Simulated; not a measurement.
# Ru2YSi2, r2SCAN: a self-consistent calculation at fixed positions

Program: an electronic-structure code (development build), plane waves with its own PAW datasets. The cell is a known structure type with other elements put in, then strained and with its atoms displaced. It was generated, and needn't be a real material.

## Input

Lengths are in Å, energies in eV and positions fractional. Keys for the starting density, mixing and convergence are left out.

```yaml
crystal:
  lattice:
    - [0.034742, 4.189562, 0.006238]
    - [4.136274, 0.034742, -0.068844]
    - [2.164316, 2.105011, -4.896537]
  atoms:
    - { symbol: Ru, position: [0.717886, 0.304034, 0.482826] }
    - { symbol: Ru, position: [0.221188, 0.762624, 0.521187] }
    - { symbol: "Y", position: [0.939426, 0.990143, 0.924444] }
    - { symbol: Si, position: [0.423842, 0.457237, 0.21436] }
    - { symbol: Si, position: [0.619516, 0.623059, 0.719527] }
kpoints:
  mp_grid: { grid: [5, 5, 4], shift: [0.5, 0.0, 0.0] }
magnetization:
  spin_polarized: false
scf:
  occupations: { method: fermi_dirac, width: 0.012 }
  lower_state_search: "off"
hamiltonian:
  pseudopotentials: { kind: paw }
  xc: r2scan
basis:
  ecutwfc: 500
```

## Result

- Free energy: -16921.8977 eV per cell, -3384.3795 eV per atom (its zero depends on the PAW datasets)
- Energy extrapolated to zero smearing: -16921.8967 eV per cell
- Valence electrons: 51
- k-points at the start of the run: 51
- Spin: not polarised

Electrons near each atom are the smooth valence density's integral over a sphere (radii in Å: Ru 1.40, Y 1.40, Si 1.40). The spheres may overlap, only waves up to 11 Å⁻¹ are summed, and the values aren't ionic charges.

| Atom | Electrons |
|---|---|
| Ru 1 | 15.57 |
| Ru 2 | 15.50 |
| Y 3 | 9.01 |
| Si 4 | 3.85 |
| Si 5 | 4.31 |

Long-wave Fourier components of the smooth valence density, as its integral over the cell times exp(-iG·r), in electrons:

| h k l | d, Å | Re | Im |
|---|---|---|---|
| 0 0 1 | 4.863 | -19.0 | 4.03 |
| 1 0 0 | 3.852 | 2.97 | 2.91 |
| 0 1 1 | 3.851 | 4.07 | 3.51 |
| 1 0 1 | 3.843 | 5.23 | 5.48 |
| 0 1 0 | 3.760 | 0.55 | 1.86 |
| 1 1 1 | 2.967 | -14.2 | 4.35 |
| 1 -1 0 | 2.918 | -10.4 | -5.55 |
| 0 1 2 | 2.593 | 5.18 | 3.43 |
| 1 0 -1 | 2.568 | 3.17 | -1.01 |
| 1 0 2 | 2.560 | -2.10 | 3.73 |
| 1 1 2 | 2.557 | 16.4 | 3.46 |
| 1 -1 -1 | 2.531 | 18.8 | 5.93 |
| 0 1 -1 | 2.511 | 8.22 | -2.65 |
| 1 1 0 | 2.510 | 20.0 | 1.28 |

This state isn't known to be the ground state.
